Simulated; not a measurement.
# BiAgCs2Br6, PBE: a self-consistent calculation at fixed positions

Program: an electronic-structure code (development build), plane waves with its own PAW datasets. The cell is a slab in vacuum. It was generated, and needn't be a real material.

## Input

Lengths are in Å, energies in eV and positions fractional. Keys for the starting density, mixing and convergence are left out.

```yaml
crystal:
  lattice:
    - [7.920565, 0.0, 0.0]
    - [4.024268, 7.026067, 0.0]
    - [0.0, 0.0, 22.19844798]
  atoms:
    - { symbol: Bi, position: [0.056974, 0.028438, 0.38290965] }
    - { symbol: Ag, position: [0.695739, 0.728823, 0.5309531] }
    - { symbol: Cs, position: [0.40949, 0.413398, 0.45584402] }
    - { symbol: Cs, position: [0.069532, 0.055948, 0.59128558] }
    - { symbol: Br, position: [0.588835, 0.535531, 0.60313795] }
    - { symbol: Br, position: [0.072193, 0.597577, 0.61709035] }
    - { symbol: Br, position: [0.862736, 0.886877, 0.45876568] }
    - { symbol: Br, position: [0.41926, 0.842464, 0.46182644] }
    - { symbol: Br, position: [0.853129, 0.418108, 0.45658238] }
    - { symbol: Br, position: [0.573196, 0.066945, 0.60208278] }
kpoints:
  mp_grid: { grid: [3, 3, 1], shift: [0.5, 0.0, 0.0] }
magnetization:
  spin_polarized: false
scf:
  occupations: { method: methfessel_paxton, width: 0.0119 }
hamiltonian:
  pseudopotentials: { kind: paw }
  xc: pbe
efield:
  axis: 3
  dipole_correction: true
basis:
  ecutwfc: 420
```

## Result

- Free energy: -48034.3373 eV per cell, -4803.4337 eV per atom (its zero depends on the PAW datasets)
- Energy extrapolated to zero smearing: -48034.3370 eV per cell
- Valence electrons: 94
- k-points at the start of the run: 5
- Spin: not polarised

Electrons near each atom are the smooth valence density's integral over a sphere (radii in Å: Bi 1.40, Ag 1.40, Cs 1.40, Br 1.40). The spheres may overlap, only waves up to 11 Å⁻¹ are summed, and the values aren't ionic charges.

| Atom | Electrons |
|---|---|
| Bi 1 | 12.60 |
| Ag 2 | 17.94 |
| Cs 3 | 6.67 |
| Cs 4 | 6.67 |
| Br 5 | 5.98 |
| Br 6 | 5.91 |
| Br 7 | 5.99 |
| Br 8 | 6.08 |
| Br 9 | 5.99 |
| Br 10 | 5.95 |

Long-wave Fourier components of the smooth valence density, as its integral over the cell times exp(-iG·r), in electrons:

| h k l | d, Å | Re | Im |
|---|---|---|---|
| 0 0 1 | 22.198 | -81.4 | 3.95 |
| 0 0 2 | 11.099 | 50.2 | -5.76 |
| 0 0 3 | 7.399 | -15.7 | 4.58 |
| 0 1 0 | 7.026 | 8.18 | 17.3 |
| 1 1 0 | 6.927 | -0.15 | -13.4 |
| 1 0 0 | 6.873 | 3.88 | 14.8 |
| 0 1 1 | 6.699 | -10.2 | -24.9 |
| 0 1 -1 | 6.699 | -0.66 | -9.18 |
| 1 1 1 | 6.612 | -0.88 | 2.26 |
| 1 1 -1 | 6.612 | 6.78 | 22.0 |
| 1 0 1 | 6.566 | -6.15 | -23.0 |
| 1 0 -1 | 6.566 | 4.81 | -7.85 |
| 0 1 2 | 5.937 | 6.57 | 26.7 |
| 0 1 -2 | 5.937 | -9.13 | 5.89 |

This state isn't known to be the ground state.
